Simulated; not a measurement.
# MnI2, r2SCANh: a self-consistent calculation at fixed positions

Program: an electronic-structure code (development build), plane waves with its own PAW datasets. The cell is strained, with displaced atoms. It was generated, and needn't be a real material.

## Input

Lengths are in Å, energies in eV and positions fractional. Keys for the starting density, mixing and convergence are left out.

```yaml
crystal:
  lattice:
    - [4.094243, -0.026545, 0.017549]
    - [-2.07011, 3.6317, 0.047397]
    - [0.028771, 0.106335, 6.877199]
  atoms:
    - { symbol: Mn, position: [0.977268, 0.888357, 0.070113] }
    - { symbol: I, position: [0.248178, 0.626786, 0.268466] }
    - { symbol: I, position: [0.643325, 0.336625, 0.760388] }
kpoints:
  mp_grid: { grid: [3, 3, 2], shift: [0, 0, 0] }
magnetization:
  spin_polarized: false
scf:
  occupations: { method: fermi_dirac }
hamiltonian:
  pseudopotentials: { kind: paw }
  xc: r2scanh
basis:
  ecutwfc: 500
```

## Result

The hybrid ran on the mesh above. Its free energy and density were then corrected to a 5×5×3 mesh, by adding the change that an r2SCAN run showed between the two meshes.

- Free energy: -18956.9627 eV per cell, -6318.9876 eV per atom (its zero depends on the PAW datasets)
- Valence electrons: 49
- k-points at the start of the run: 10
- Spin: not polarised

Electrons near each atom are the smooth valence density's integral over a sphere (radii in Å: Mn 1.40, I 1.40). The spheres may overlap, only waves up to 11 Å⁻¹ are summed, and the values aren't ionic charges.

| Atom | Electrons |
|---|---|
| Mn 1 | 14.11 |
| I 2 | 15.18 |
| I 3 | 15.03 |

Long-wave Fourier components of the smooth valence density, as its integral over the cell times exp(-iG·r), in electrons:

| h k l | d, Å | Re | Im |
|---|---|---|---|
| 0 0 1 | 6.875 | 11.7 | -5.67 |
| 0 1 0 | 3.617 | -5.51 | 5.77 |
| 1 -1 0 | 3.583 | -2.82 | -8.91 |
| 1 0 0 | 3.543 | 4.18 | -0.89 |
| 0 0 2 | 3.437 | -15.1 | -4.63 |
| 0 1 1 | 3.243 | 27.8 | 3.21 |
| 1 -1 -1 | 3.187 | -5.94 | -6.79 |
| 1 0 1 | 3.179 | -9.05 | -8.13 |
| 1 -1 1 | 3.167 | 23.4 | -6.61 |
| 0 1 -1 | 3.161 | -11.7 | 6.44 |
| 1 0 -1 | 3.121 | 26.8 | 14.1 |
| 0 1 2 | 2.531 | 18.9 | -2.37 |
| 1 0 2 | 2.496 | 12.9 | -5.24 |
| 1 -1 -2 | 2.490 | 17.8 | 6.80 |

This state isn't known to be the ground state.
